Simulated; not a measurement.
# HSnSrGa, PBEsol: a self-consistent calculation at fixed positions

Program: an electronic-structure code (development build), plane waves with its own PAW datasets. The cell is a known structure type with other elements put in, at an estimated volume, with no exact symmetry. It was generated, and needn't be a real material.

## Input

Lengths are in Å, energies in eV and positions fractional. Keys for the starting density, mixing and convergence are left out.

```yaml
crystal:
  lattice:
    - [2.08755973, 3.77207329, 0.01582326]
    - [-2.19547555, 3.8343787, -0.0122043]
    - [0.03310781, 0.00246807, 5.12495345]
  atoms:
    - { symbol: H, position: [0.686338, 0.657872, 0.948413] }
    - { symbol: Sn, position: [0.333671, 0.310235, 0.450343] }
    - { symbol: Sr, position: [0.925409, 0.067455, 0.021729] }
    - { symbol: Ga, position: [0.590273, 0.735185, 0.534383] }
kpoints:
  mp_grid: { grid: [5, 5, 4], shift: [0.0, 0.5, 0.0] }
magnetization:
  spin_polarized: false
scf:
  occupations: { method: fermi_dirac }
  lower_state_search: "off"
hamiltonian:
  pseudopotentials: { kind: paw }
  xc: pbesol
basis:
  ecutwfc: 420
```

## Result

- Free energy: -13201.5454 eV per cell, -3300.3863 eV per atom (its zero depends on the PAW datasets)
- Energy extrapolated to zero smearing: -13201.5406 eV per cell
- Valence electrons: 38
- k-points at the start of the run: 51
- Spin: not polarised

Electrons near each atom are the smooth valence density's integral over a sphere (radii in Å: H 0.66, Sn 1.40, Sr 1.40, Ga 1.40). The spheres may overlap, only waves up to 11 Å⁻¹ are summed, and the values aren't ionic charges.

| Atom | Electrons |
|---|---|
| H 1 | 0.61 |
| Sn 2 | 12.60 |
| Sr 3 | 8.07 |
| Ga 4 | 12.27 |

Long-wave Fourier components of the smooth valence density, as its integral over the cell times exp(-iG·r), in electrons:

| h k l | d, Å | Re | Im |
|---|---|---|---|
| 0 0 1 | 5.125 | -13.7 | -1.80 |
| 1 1 0 | 3.802 | -5.37 | -1.78 |
| 0 1 0 | 3.777 | 0.27 | -0.69 |
| 1 0 0 | 3.686 | -8.53 | 0.44 |
| 0 1 -1 | 3.057 | 12.4 | -2.95 |
| 1 1 1 | 3.055 | 17.2 | 1.30 |
| 1 1 -1 | 3.052 | 9.23 | 1.44 |
| 0 1 1 | 3.025 | 2.75 | -2.83 |
| 1 0 1 | 3.009 | 12.1 | 3.68 |
| 1 0 -1 | 2.976 | 18.2 | 5.61 |
| 0 0 2 | 2.562 | 17.3 | -0.02 |
| 1 2 0 | 2.209 | 15.7 | -2.16 |
| 2 1 0 | 2.154 | 14.8 | 5.73 |
| 1 -1 0 | 2.141 | 12.2 | 6.89 |

This state isn't known to be the ground state.
